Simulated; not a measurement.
# MnBr2O2H4, LDA +U: a self-consistent calculation at fixed positions

Program: an electronic-structure code (development build), plane waves with its own PAW datasets. The cell is a known structure type with other elements put in, at an estimated volume. It was generated, and needn't be a real material.

## Input

Lengths are in Å, energies in eV and positions fractional. Keys for the starting density, mixing and convergence are left out.

```yaml
crystal:
  lattice:
    - [3.849164, 4.571824, 0.0]
    - [3.849164, -4.571824, 0.0]
    - [0.578118, 0.0, -3.79131]
  atoms:
    - { symbol: Mn, position: [0.0, 0.0, 0.0] }
    - { symbol: Br, position: [0.24089, 0.24089, 0.4415] }
    - { symbol: Br, position: [0.75911, 0.75911, 0.5585] }
    - { symbol: O, position: [0.24432, 0.75568, 0.0] }
    - { symbol: O, position: [0.75568, 0.24432, 0.0] }
    - { symbol: H, position: [0.408189, 0.786764, 0.889308] }
    - { symbol: H, position: [0.213236, 0.591811, 0.110692] }
    - { symbol: H, position: [0.591811, 0.213236, 0.110692] }
    - { symbol: H, position: [0.786764, 0.408189, 0.889308] }
kpoints:
  mp_grid: { grid: [3, 3, 5], shift: [0.5, 0.5, 0.0] }
magnetization:
  spin_polarized: true
scf:
  occupations: { method: fermi_dirac }
hamiltonian:
  pseudopotentials: { kind: paw }
  xc: lda
  hubbard:
    projectors: all-electron-ortho-atomic
    sites:
      - { species: Mn, l: d, u_eff: 5.67 }
      - { species: O, l: p, u_eff: 0.0 }
    v: [{ species: [Mn, O], l: [d, p], v: 0.72, r_cut: 2.681 }]
basis:
  ecutwfc: 420
```

## Result

- Free energy: -10403.6856 eV per cell, -1155.9651 eV per atom (its zero depends on the PAW datasets)
- Energy extrapolated to zero smearing: -10403.6856 eV per cell
- Valence electrons: 45
- k-points at the start of the run: 23 (the crystal's symmetry wasn't imposed)
- Spin: collinear
- Total spin moment of the cell: about 5.0 μB

Electrons near each atom are the smooth valence density's integral over a sphere (radii in Å: Mn 1.40, Br 1.40, O 0.95, H 0.66). The spheres may overlap, only waves up to 11 Å⁻¹ are summed, and the values aren't ionic charges. The spin moments are the program's own, from other spheres that don't overlap.

| Atom | Electrons | Spin moment, μB |
|---|---|---|
| Mn 1 | 13.86 | 4.28 |
| Br 2 | 6.12 | 0.02 |
| Br 3 | 6.12 | 0.02 |
| O 4 | 5.91 | 0.01 |
| O 5 | 5.91 | 0.01 |
| H 6 | 0.93 | 0.00 |
| H 7 | 0.93 | 0.00 |
| H 8 | 0.93 | 0.00 |
| H 9 | 0.93 | 0.00 |

Long-wave Fourier components of the smooth valence density, as its integral over the cell times exp(-iG·r), in electrons:

| h k l | d, Å | Re | Im |
|---|---|---|---|
| 0 1 0 | 5.849 | 13.3 | 0.00 |
| 1 0 0 | 5.849 | 13.3 | 0.00 |
| 1 -1 0 | 4.572 | 9.24 | 0.00 |
| 1 1 0 | 3.805 | 14.5 | 0.00 |
| 0 0 1 | 3.791 | 15.7 | 0.00 |
| 0 1 1 | 3.364 | 7.56 | 0.00 |
| 1 0 1 | 3.364 | 7.56 | 0.00 |
| 0 1 -1 | 3.026 | 12.2 | 0.00 |
| 1 0 -1 | 3.026 | 12.2 | 0.00 |
| 0 2 0 | 2.925 | -4.72 | 0.00 |
| 2 0 0 | 2.925 | -4.72 | 0.00 |
| 1 -1 1 | 2.918 | -4.79 | 0.00 |
| 1 -1 -1 | 2.918 | -4.79 | 0.00 |
| 1 1 1 | 2.914 | 25.2 | 0.00 |

This state isn't known to be the ground state.
